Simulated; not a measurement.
# Ba3MgV2N9, a composed functional: a self-consistent calculation at fixed positions

Program: an electronic-structure code (development build), plane waves with its own PAW datasets. The cell is a known structure type with other elements put in, at an estimated volume. It was generated, and needn't be a real material.

## Input

Lengths are in Å, energies in eV and positions fractional. Keys for the starting density, mixing and convergence are left out.

```yaml
crystal:
  lattice:
    - [5.795685, 0.0, 0.0]
    - [-2.897843, 5.019213, 0.0]
    - [0.0, 0.0, 7.112465]
  atoms:
    - { symbol: Ba, position: [0.33333, 0.66667, 0.66814] }
    - { symbol: Ba, position: [0.66667, 0.33333, 0.33186] }
    - { symbol: Ba, position: [0.0, 0.0, 0.0] }
    - { symbol: Mg, position: [0.0, 0.0, 0.5] }
    - { symbol: V, position: [0.33333, 0.66667, 0.17921] }
    - { symbol: V, position: [0.66667, 0.33333, 0.82079] }
    - { symbol: "N", position: [0.5, 0.0, 0.0] }
    - { symbol: "N", position: [0.0, 0.5, 0.0] }
    - { symbol: "N", position: [0.5, 0.5, 0.0] }
    - { symbol: "N", position: [0.17061, 0.34122, 0.3257] }
    - { symbol: "N", position: [0.65878, 0.82939, 0.3257] }
    - { symbol: "N", position: [0.17061, 0.82939, 0.3257] }
    - { symbol: "N", position: [0.34122, 0.17061, 0.6743] }
    - { symbol: "N", position: [0.82939, 0.65878, 0.6743] }
    - { symbol: "N", position: [0.82939, 0.17061, 0.6743] }
kpoints:
  mp_grid: { grid: [4, 4, 3], shift: [0.0, 0.0, 0.0] }
magnetization:
  spin_polarized: false
scf:
  occupations: { method: fermi_dirac, width: 0.0271 }
  lower_state_search: "off"
hamiltonian:
  pseudopotentials: { kind: paw }
  xc:
    exchange: { pbe: { weight: 1.0, kappa: 0.49, mu: 0.2109 } }
    correlation: { pbe: { weight: 1.0, beta: 0.0614 } }
basis:
  ecutwfc: 420
```

## Result

- Free energy: -28970.5787 eV per cell, -1931.3719 eV per atom (its zero depends on the PAW datasets)
- Energy extrapolated to zero smearing: -28970.5649 eV per cell
- Valence electrons: 111
- k-points at the start of the run: 9
- Spin: not polarised

Electrons near each atom are the smooth valence density's integral over a sphere (radii in Å: Ba 1.40, Mg 1.40, V 1.40, N 1.02). The spheres may overlap, only waves up to 11 Å⁻¹ are summed, and the values aren't ionic charges.

| Atom | Electrons |
|---|---|
| Ba 1 | 7.43 |
| Ba 2 | 7.43 |
| Ba 3 | 7.44 |
| Mg 4 | 9.80 |
| V 5 | 13.08 |
| V 6 | 13.08 |
| N 7 | 4.56 |
| N 8 | 4.56 |
| N 9 | 4.56 |
| N 10 | 4.62 |
| N 11 | 4.62 |
| N 12 | 4.62 |
| N 13 | 4.62 |
| N 14 | 4.62 |
| N 15 | 4.62 |

Long-wave Fourier components of the smooth valence density, as its integral over the cell times exp(-iG·r), in electrons:

| h k l | d, Å | Re | Im |
|---|---|---|---|
| 0 0 1 | 7.112 | 2.20 | 0.00 |
| 0 1 0 | 5.019 | -2.87 | 0.00 |
| 1 0 0 | 5.019 | -2.87 | 0.00 |
| 1 -1 0 | 5.019 | -2.87 | 0.00 |
| 0 1 1 | 4.101 | 4.09 | 0.00 |
| 0 1 -1 | 4.101 | -23.8 | 0.00 |
| 1 0 1 | 4.101 | -23.8 | 0.00 |
| 1 0 -1 | 4.101 | 4.09 | 0.00 |
| 1 -1 1 | 4.101 | 4.09 | 0.00 |
| 1 -1 -1 | 4.101 | -23.8 | 0.00 |
| 0 0 2 | 3.556 | -5.99 | 0.00 |
| 0 1 2 | 2.902 | 22.8 | 0.00 |
| 0 1 -2 | 2.902 | 1.54 | 0.00 |
| 1 0 2 | 2.902 | 1.54 | 0.00 |

This state isn't known to be the ground state.
